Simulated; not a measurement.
# Cu2Sc2O4, a composed functional: a self-consistent calculation at fixed positions

Program: an electronic-structure code (development build), plane waves with its own PAW datasets. The cell is strained, with displaced atoms. It was generated, and needn't be a real material.

## Input

Lengths are in Å, energies in eV and positions fractional. Keys for the starting density, mixing and convergence are left out.

```yaml
crystal:
  lattice:
    - [3.314034, 0.001127, 0.000117]
    - [-1.656041, 2.869429, -0.000134]
    - [0.000416, -0.000307, 11.752144]
  atoms:
    - { symbol: Cu, position: [0.323859, 0.667493, 0.255859] }
    - { symbol: Cu, position: [0.651935, 0.345196, 0.752598] }
    - { symbol: Sc, position: [0.012074, 0.96837, 0.994459] }
    - { symbol: Sc, position: [0.99414, 0.047889, 0.498233] }
    - { symbol: O, position: [0.300295, 0.647061, 0.095913] }
    - { symbol: O, position: [0.692123, 0.337385, 0.587467] }
    - { symbol: O, position: [0.367855, 0.670976, 0.406723] }
    - { symbol: O, position: [0.684602, 0.333586, 0.918398] }
kpoints:
  mp_grid: { grid: [6, 6, 2], shift: [0.0, 0.0, 0.5] }
magnetization:
  spin_polarized: false
scf:
  occupations: { method: fermi_dirac, width: 0.0972 }
  lower_state_search: "off"
hamiltonian:
  pseudopotentials: { kind: paw }
  xc: { exchange: rpbe, correlation: none }
basis:
  ecutwfc: 420
```

## Result

- Free energy: -19673.2811 eV per cell, -2459.1601 eV per atom (its zero depends on the PAW datasets)
- Energy extrapolated to zero smearing: -19673.2810 eV per cell
- Valence electrons: 84
- k-points at the start of the run: 36
- Spin: not polarised

Electrons near each atom are the smooth valence density's integral over a sphere (radii in Å: Cu 1.40, Sc 1.40, O 0.95). The spheres may overlap, only waves up to 11 Å⁻¹ are summed, and the values aren't ionic charges.

| Atom | Electrons |
|---|---|
| Cu 1 | 18.98 |
| Cu 2 | 18.53 |
| Sc 3 | 9.83 |
| Sc 4 | 9.85 |
| O 5 | 5.70 |
| O 6 | 5.73 |
| O 7 | 5.78 |
| O 8 | 5.76 |

Long-wave Fourier components of the smooth valence density, as its integral over the cell times exp(-iG·r), in electrons:

| h k l | d, Å | Re | Im |
|---|---|---|---|
| 0 0 1 | 11.752 | -0.32 | -0.42 |
| 0 0 2 | 5.876 | -7.10 | 2.36 |
| 0 0 3 | 3.917 | 1.26 | 0.65 |
| 0 0 4 | 2.938 | 30.0 | -1.40 |
| 1 0 0 | 2.871 | -10.2 | -0.60 |
| 0 1 0 | 2.870 | -12.6 | -0.20 |
| 1 -1 0 | 2.869 | -10.6 | -0.40 |
| 1 0 1 | 2.789 | -30.8 | -1.69 |
| 1 0 -1 | 2.789 | 33.3 | 0.25 |
| 0 1 -1 | 2.788 | -31.6 | 2.27 |
| 0 1 1 | 2.788 | 31.3 | 1.38 |
| 1 -1 1 | 2.787 | 32.0 | -2.28 |
| 1 -1 -1 | 2.787 | -33.1 | -7.36 |
| 1 0 2 | 2.579 | 21.6 | 0.24 |

This state isn't known to be the ground state.
